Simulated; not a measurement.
# Cr4S8Sb2, PBE: a self-consistent calculation at fixed positions

Program: an electronic-structure code (development build), plane waves with its own PAW datasets. The cell is a known structure type with other elements put in, then strained and with its atoms displaced. It was generated, and needn't be a real material.

## Input

Lengths are in Å, energies in eV and positions fractional. Keys for the starting density, mixing and convergence are left out.

```yaml
crystal:
  lattice:
    - [0.033729, 5.087915, 4.986776]
    - [5.212041, -0.097751, 5.118255]
    - [5.184903, 5.192257, -0.070613]
  atoms:
    - { symbol: Cr, position: [0.607832, 0.667051, 0.620684] }
    - { symbol: Cr, position: [0.100799, 0.653741, 0.631163] }
    - { symbol: Cr, position: [0.66289, 0.63801, 0.083082] }
    - { symbol: Cr, position: [0.619938, 0.112673, 0.621033] }
    - { symbol: S, position: [0.414012, 0.390855, 0.370016] }
    - { symbol: S, position: [0.428486, 0.869936, 0.838977] }
    - { symbol: S, position: [0.397435, 0.414083, 0.830607] }
    - { symbol: S, position: [0.843426, 0.445492, 0.870864] }
    - { symbol: S, position: [0.819509, 0.399873, 0.386848] }
    - { symbol: S, position: [0.889701, 0.884588, 0.836757] }
    - { symbol: S, position: [0.395849, 0.845682, 0.390031] }
    - { symbol: S, position: [0.863659, 0.851607, 0.434683] }
    - { symbol: Sb, position: [0.999679, 0.998648, 0.985662] }
    - { symbol: Sb, position: [0.222844, 0.284376, 0.232397] }
kpoints:
  mp_grid: { grid: [3, 3, 3], shift: [0.5, 0.5, 0.0] }
magnetization:
  spin_polarized: false
scf:
  occupations: { method: fermi_dirac }
  lower_state_search: "off"
hamiltonian:
  pseudopotentials: { kind: paw }
  xc: pbe
basis:
  ecutwfc: 420
```

## Result

- Free energy: -33697.3613 eV per cell, -2406.9544 eV per atom (its zero depends on the PAW datasets)
- Energy extrapolated to zero smearing: -33697.0413 eV per cell
- Valence electrons: 134
- k-points at the start of the run: 14
- Spin: not polarised

Electrons near each atom are the smooth valence density's integral over a sphere (radii in Å: Cr 1.40, S 1.32, Sb 1.40). The spheres may overlap, only waves up to 11 Å⁻¹ are summed, and the values aren't ionic charges.

| Atom | Electrons |
|---|---|
| Cr 1 | 13.72 |
| Cr 2 | 13.49 |
| Cr 3 | 13.54 |
| Cr 4 | 13.46 |
| S 5 | 5.30 |
| S 6 | 5.60 |
| S 7 | 5.39 |
| S 8 | 5.53 |
| S 9 | 5.43 |
| S 10 | 5.66 |
| S 11 | 5.34 |
| S 12 | 5.54 |
| Sb 13 | 13.24 |
| Sb 14 | 13.15 |

Long-wave Fourier components of the smooth valence density, as its integral over the cell times exp(-iG·r), in electrons:

| h k l | d, Å | Re | Im |
|---|---|---|---|
| 0 1 0 | 6.048 | -5.76 | 14.8 |
| 0 0 1 | 6.005 | -6.13 | 12.9 |
| 1 1 1 | 5.896 | -7.52 | -7.42 |
| 1 0 0 | 5.844 | -5.00 | 11.8 |
| 1 0 1 | 5.186 | 1.39 | -2.11 |
| 0 1 1 | 5.181 | -11.8 | 2.91 |
| 1 1 0 | 5.085 | -4.97 | 1.00 |
| 0 1 -1 | 3.704 | 21.0 | -7.46 |
| 1 1 2 | 3.668 | 20.7 | 3.71 |
| 1 -1 0 | 3.662 | 20.7 | 1.03 |
| 1 2 1 | 3.651 | 21.5 | -1.19 |
| 1 0 -1 | 3.608 | 22.5 | 2.47 |
| 2 1 1 | 3.561 | 20.0 | 1.27 |
| 1 -1 1 | 3.158 | 26.2 | -19.8 |

This state isn't known to be the ground state.
